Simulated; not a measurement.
# Cd2Cl2O2H2, PBE0: a self-consistent calculation at fixed positions

Program: an electronic-structure code (development build), plane waves with its own PAW datasets. The cell is strained, with displaced atoms. It was generated, and needn't be a real material.

## Input

Lengths are in Å, energies in eV and positions fractional. Keys for the starting density, mixing and convergence are left out.

```yaml
crystal:
  lattice:
    - [1.793404, 3.108958, 0.002725]
    - [-1.791121, 3.107639, -0.004211]
    - [0.019464, -0.002408, 10.058335]
  atoms:
    - { symbol: Cd, position: [0.360551, 0.331608, 0.00537] }
    - { symbol: Cd, position: [0.689257, 0.668222, 0.489829] }
    - { symbol: Cl, position: [0.332644, 0.33513, 0.33785] }
    - { symbol: Cl, position: [0.683737, 0.657815, 0.827442] }
    - { symbol: O, position: [0.996817, 0.996253, 0.101923] }
    - { symbol: O, position: [0.999798, 0.983315, 0.597977] }
    - { symbol: H, position: [0.010788, 0.001248, 0.00755] }
    - { symbol: H, position: [0.007663, 0.992184, 0.502954] }
kpoints:
  mp_grid: { grid: [4, 4, 1], shift: [0, 0, 0] }
magnetization:
  spin_polarized: false
scf:
  occupations: { method: gaussian, width: 0.0657 }
hamiltonian:
  pseudopotentials: { kind: paw }
  xc: pbe0
basis:
  ecutwfc: 420
```

## Result

The hybrid ran on the mesh above. Its free energy and density were then corrected to a 6×6×2 mesh, by adding the change that a PBE run showed between the two meshes.

- Free energy: -19842.6532 eV per cell, -2480.3317 eV per atom (its zero depends on the PAW datasets)
- Valence electrons: 68
- k-points at the start of the run: 10
- Spin: not polarised

Electrons near each atom are the smooth valence density's integral over a sphere (radii in Å: Cd 1.40, Cl 1.28, O 0.95, H 0.66). The spheres may overlap, only waves up to 11 Å⁻¹ are summed, and the values aren't ionic charges.

| Atom | Electrons |
|---|---|
| Cd 1 | 18.70 |
| Cd 2 | 18.76 |
| Cl 3 | 6.29 |
| Cl 4 | 6.20 |
| O 5 | 5.84 |
| O 6 | 5.82 |
| H 7 | 1.17 |
| H 8 | 1.16 |

Long-wave Fourier components of the smooth valence density, as its integral over the cell times exp(-iG·r), in electrons:

| h k l | d, Å | Re | Im |
|---|---|---|---|
| 0 0 1 | 10.058 | -0.44 | -1.75 |
| 0 0 2 | 5.029 | 32.9 | -0.08 |
| 0 0 3 | 3.353 | -0.19 | -4.91 |
| 1 1 0 | 3.108 | -7.02 | 2.89 |
| 1 0 0 | 3.106 | -6.92 | 2.39 |
| 0 1 0 | 3.104 | -7.10 | 0.51 |
| 1 0 1 | 2.971 | -8.23 | -18.8 |
| 1 1 -1 | 2.970 | -1.13 | 19.2 |
| 1 1 1 | 2.969 | 8.22 | 20.0 |
| 0 1 -1 | 2.969 | 4.89 | -21.0 |
| 1 0 -1 | 2.965 | 1.40 | -20.2 |
| 0 1 1 | 2.963 | -4.90 | -20.2 |
| 1 0 2 | 2.647 | -9.60 | -8.69 |
| 0 1 -2 | 2.646 | -5.61 | 10.8 |

This state isn't known to be the ground state.
